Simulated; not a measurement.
# LiAg2In, a composed functional: a self-consistent calculation at fixed positions

Program: an electronic-structure code (development build), plane waves with its own PAW datasets. The cell is a known structure type with other elements put in, then strained and with its atoms displaced. It was generated, and needn't be a real material.

## Input

Lengths are in Å, energies in eV and positions fractional. Keys for the starting density, mixing and convergence are left out.

```yaml
crystal:
  lattice:
    - [-0.026476, 3.319285, 3.357654]
    - [3.176192, 0.097351, 3.233827]
    - [3.20924, 3.228506, 0.064303]
  atoms:
    - { symbol: Li, position: [0.066866, 0.992493, 0.990422] }
    - { symbol: Ag, position: [0.339906, 0.186358, 0.24823] }
    - { symbol: Ag, position: [0.790772, 0.798707, 0.658273] }
    - { symbol: In, position: [0.467006, 0.573954, 0.542457] }
kpoints:
  mp_grid: { grid: [5, 5, 5], shift: [0.5, 0.5, 0.5] }
magnetization:
  spin_polarized: false
scf:
  occupations: { method: fermi_dirac }
  lower_state_search: "off"
hamiltonian:
  pseudopotentials: { kind: paw }
  xc: { exchange: { b88: 0.75, rpw86: 0.25 }, correlation: vwn5 }
basis:
  ecutwfc: 420
```

## Result

- Free energy: -21226.2923 eV per cell, -5306.5731 eV per atom (its zero depends on the PAW datasets)
- Energy extrapolated to zero smearing: -21226.2689 eV per cell
- Valence electrons: 54
- k-points at the start of the run: 63
- Spin: not polarised

Electrons near each atom are the smooth valence density's integral over a sphere (radii in Å: Li 1.40, Ag 1.40, In 1.40). The spheres may overlap, only waves up to 11 Å⁻¹ are summed, and the values aren't ionic charges.

| Atom | Electrons |
|---|---|
| Li 1 | 2.86 |
| Ag 2 | 18.41 |
| Ag 3 | 18.26 |
| In 4 | 11.92 |

Long-wave Fourier components of the smooth valence density, as the integral over the cell of the density times exp(-iG·r), in electrons:

| h k l | d, Å | Re | Im |
|---|---|---|---|
| 1 0 0 | 3.822 | -11.1 | -0.93 |
| 1 1 1 | 3.781 | -3.38 | 3.70 |
| 0 0 1 | 3.684 | -14.2 | 0.13 |
| 0 1 0 | 3.634 | 4.09 | 4.51 |
| 1 1 0 | 3.259 | -14.9 | 6.56 |
| 1 0 1 | 3.221 | -14.1 | 1.63 |
| 0 1 1 | 3.205 | -17.0 | -14.0 |
| 2 1 1 | 2.360 | 24.4 | -12.1 |
| 1 0 -1 | 2.307 | 21.5 | -10.9 |
| 1 1 2 | 2.275 | 23.3 | -0.33 |
| 1 -1 0 | 2.269 | 21.1 | -4.79 |
| 1 2 1 | 2.264 | 23.4 | -5.48 |
| 0 1 -1 | 2.227 | 21.8 | -4.84 |
| 2 1 0 | 2.002 | -4.24 | -0.29 |

This state isn't known to be the ground state.
